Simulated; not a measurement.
# Tl2Ti2P2N10, PBE: a self-consistent calculation at fixed positions

Program: an electronic-structure code (development build), plane waves with its own PAW datasets. The cell is a known structure type with other elements put in, then strained and with its atoms displaced. It was generated, and needn't be a real material.

## Input

Lengths are in Å, energies in eV and positions fractional. Keys for the starting density, mixing and convergence are left out.

```yaml
crystal:
  lattice:
    - [5.394211, -0.038895, -0.037076]
    - [-0.248874, 6.214248, -0.091891]
    - [-1.071316, -2.368333, 7.337056]
  atoms:
    - { symbol: Tl, position: [0.264487, 0.31087, 0.545047] }
    - { symbol: Tl, position: [0.684776, 0.664237, 0.471279] }
    - { symbol: Ti, position: [0.523132, 0.326381, 0.023457] }
    - { symbol: Ti, position: [0.491977, 0.727205, 0.004317] }
    - { symbol: P, position: [0.709894, 0.085184, 0.257406] }
    - { symbol: P, position: [0.286448, 0.899443, 0.734089] }
    - { symbol: "N", position: [0.4184, 0.06833, 0.160533] }
    - { symbol: "N", position: [0.580334, 0.937805, 0.839032] }
    - { symbol: "N", position: [0.31789, 0.554121, 0.144184] }
    - { symbol: "N", position: [0.661647, 0.44755, 0.872753] }
    - { symbol: "N", position: [0.857546, 0.301487, 0.147155] }
    - { symbol: "N", position: [0.174793, 0.69632, 0.828393] }
    - { symbol: "N", position: [0.100558, 0.178396, 0.833239] }
    - { symbol: "N", position: [0.863802, 0.837945, 0.184248] }
    - { symbol: "N", position: [0.784378, 0.149495, 0.503964] }
    - { symbol: "N", position: [0.248942, 0.819463, 0.503782] }
kpoints:
  mp_grid: { grid: [4, 3, 3], shift: [0.5, 0.5, 0.5] }
magnetization:
  spin_polarized: false
scf:
  occupations: { method: cold, width: 0.2435 }
  lower_state_search: "off"
hamiltonian:
  pseudopotentials: { kind: paw }
  xc: pbe
basis:
  ecutwfc: 420
```

## Result

- Free energy: -33222.3020 eV per cell, -2076.3939 eV per atom (its zero depends on the PAW datasets)
- Energy extrapolated to zero smearing: -33222.3011 eV per cell
- Valence electrons: 110
- k-points at the start of the run: 18
- Spin: not polarised

Electrons near each atom are the smooth valence density's integral over a sphere (radii in Å: Tl 1.40, Ti 1.40, P 1.39, N 1.02). The spheres may overlap, only waves up to 11 Å⁻¹ are summed, and the values aren't ionic charges.

| Atom | Electrons |
|---|---|
| Tl 1 | 11.05 |
| Tl 2 | 11.07 |
| Ti 3 | 11.93 |
| Ti 4 | 11.57 |
| P 5 | 6.35 |
| P 6 | 6.50 |
| N 7 | 4.90 |
| N 8 | 4.84 |
| N 9 | 4.57 |
| N 10 | 4.67 |
| N 11 | 4.52 |
| N 12 | 4.72 |
| N 13 | 4.31 |
| N 14 | 4.60 |
| N 15 | 4.49 |
| N 16 | 4.66 |

Long-wave Fourier components of the smooth valence density, as its integral over the cell times exp(-iG·r), in electrons:

| h k l | d, Å | Re | Im |
|---|---|---|---|
| 0 0 1 | 7.293 | 9.83 | -0.71 |
| 0 1 0 | 5.881 | -3.83 | 0.77 |
| 0 1 -1 | 5.533 | -1.34 | -0.36 |
| 1 0 0 | 5.315 | -25.8 | -0.09 |
| 1 0 -1 | 4.678 | -28.1 | 0.20 |
| 1 -1 0 | 4.149 | 6.79 | 5.27 |
| 1 0 1 | 3.993 | -4.41 | 3.62 |
| 0 1 1 | 3.991 | -3.79 | -0.07 |
| 1 1 -1 | 3.899 | 4.87 | 1.13 |
| 1 -1 1 | 3.770 | -7.31 | -1.85 |
| 1 1 0 | 3.765 | 3.85 | -4.37 |
| 0 1 -2 | 3.675 | -5.20 | -1.07 |
| 0 0 2 | 3.646 | 21.8 | -4.89 |
| 1 -1 -1 | 3.462 | -8.76 | -0.18 |

This state isn't known to be the ground state.
